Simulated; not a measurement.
# Os4O4B2Ir, a composed functional: a self-consistent calculation at fixed positions

Program: an electronic-structure code (development build), plane waves with its own PAW datasets. The cell is a stack of two films. It was generated, and needn't be a real material.

## Input

Lengths are in Å, energies in eV and positions fractional. Keys for the starting density, mixing and convergence are left out.

```yaml
crystal:
  lattice:
    - [3.40343, -0.015904, -0.011367]
    - [0.019213, -4.055286, -0.050038]
    - [-0.03058, 0.111429, 9.140528]
  atoms:
    - { symbol: Os, position: [0.33074, 0.530107, 0.221637] }
    - { symbol: Os, position: [0.872038, 0.000867, 0.458327] }
    - { symbol: O, position: [0.313898, 0.805127, 0.366161] }
    - { symbol: O, position: [0.814295, 0.362494, 0.311054] }
    - { symbol: O, position: [0.30438, 0.205493, 0.062486] }
    - { symbol: O, position: [0.819947, 0.704565, 0.113811] }
    - { symbol: B, position: [0.669771, 0.818903, 0.838596] }
    - { symbol: B, position: [0.626754, 0.789103, 0.607392] }
    - { symbol: Ir, position: [0.171331, 0.303849, 0.723499] }
    - { symbol: Os, position: [0.673741, 0.320992, 0.947723] }
    - { symbol: Os, position: [0.140633, 0.819671, 0.9524] }
kpoints:
  mp_grid: { grid: [5, 5, 2], shift: [0.5, 0.0, 0.0] }
magnetization:
  spin_polarized: false
scf:
  occupations: { method: fermi_dirac }
  lower_state_search: "off"
hamiltonian:
  pseudopotentials: { kind: paw }
  xc:
    exchange: { pbe: { weight: 1.0, kappa: 0.629, mu: 0.1846 } }
    correlation: { pbe: { weight: 1.0, beta: 0.0399 } }
basis:
  ecutwfc: 420
```

## Result

- Free energy: -59840.9350 eV per cell, -5440.0850 eV per atom (its zero depends on the PAW datasets)
- Energy extrapolated to zero smearing: -59840.8004 eV per cell
- Valence electrons: 111
- k-points at the start of the run: 26
- Spin: not polarised

Electrons near each atom are the smooth valence density's integral over a sphere (radii in Å: Os 1.40, O 0.95, B 1.15, Ir 1.40). The spheres may overlap, only waves up to 11 Å⁻¹ are summed, and the values aren't ionic charges.

| Atom | Electrons |
|---|---|
| Os 1 | 16.01 |
| Os 2 | 15.27 |
| O 3 | 5.97 |
| O 4 | 5.76 |
| O 5 | 6.10 |
| O 6 | 5.83 |
| B 7 | 3.40 |
| B 8 | 2.91 |
| Ir 9 | 15.73 |
| Os 10 | 15.94 |
| Os 11 | 15.95 |

Long-wave Fourier components of the smooth valence density, as its integral over the cell times exp(-iG·r), in electrons:

| h k l | d, Å | Re | Im |
|---|---|---|---|
| 0 0 1 | 9.138 | 16.9 | -5.16 |
| 0 0 2 | 4.569 | 6.07 | 11.8 |
| 0 1 0 | 4.054 | -4.27 | -5.08 |
| 0 1 -1 | 3.740 | -23.5 | -7.12 |
| 0 1 1 | 3.673 | 0.72 | 6.02 |
| 1 0 0 | 3.403 | 7.80 | -7.60 |
| 1 0 -1 | 3.196 | -7.74 | -11.4 |
| 1 0 1 | 3.183 | -3.32 | 0.46 |
| 0 1 -2 | 3.070 | 24.7 | -1.42 |
| 0 0 3 | 3.046 | 10.2 | 0.60 |
| 0 1 2 | 2.996 | 19.1 | 15.3 |
| 1 0 -2 | 2.738 | 11.3 | 12.8 |
| 1 0 2 | 2.721 | -2.64 | 17.5 |
| 1 1 0 | 2.619 | 12.0 | 6.53 |

This state isn't known to be the ground state.
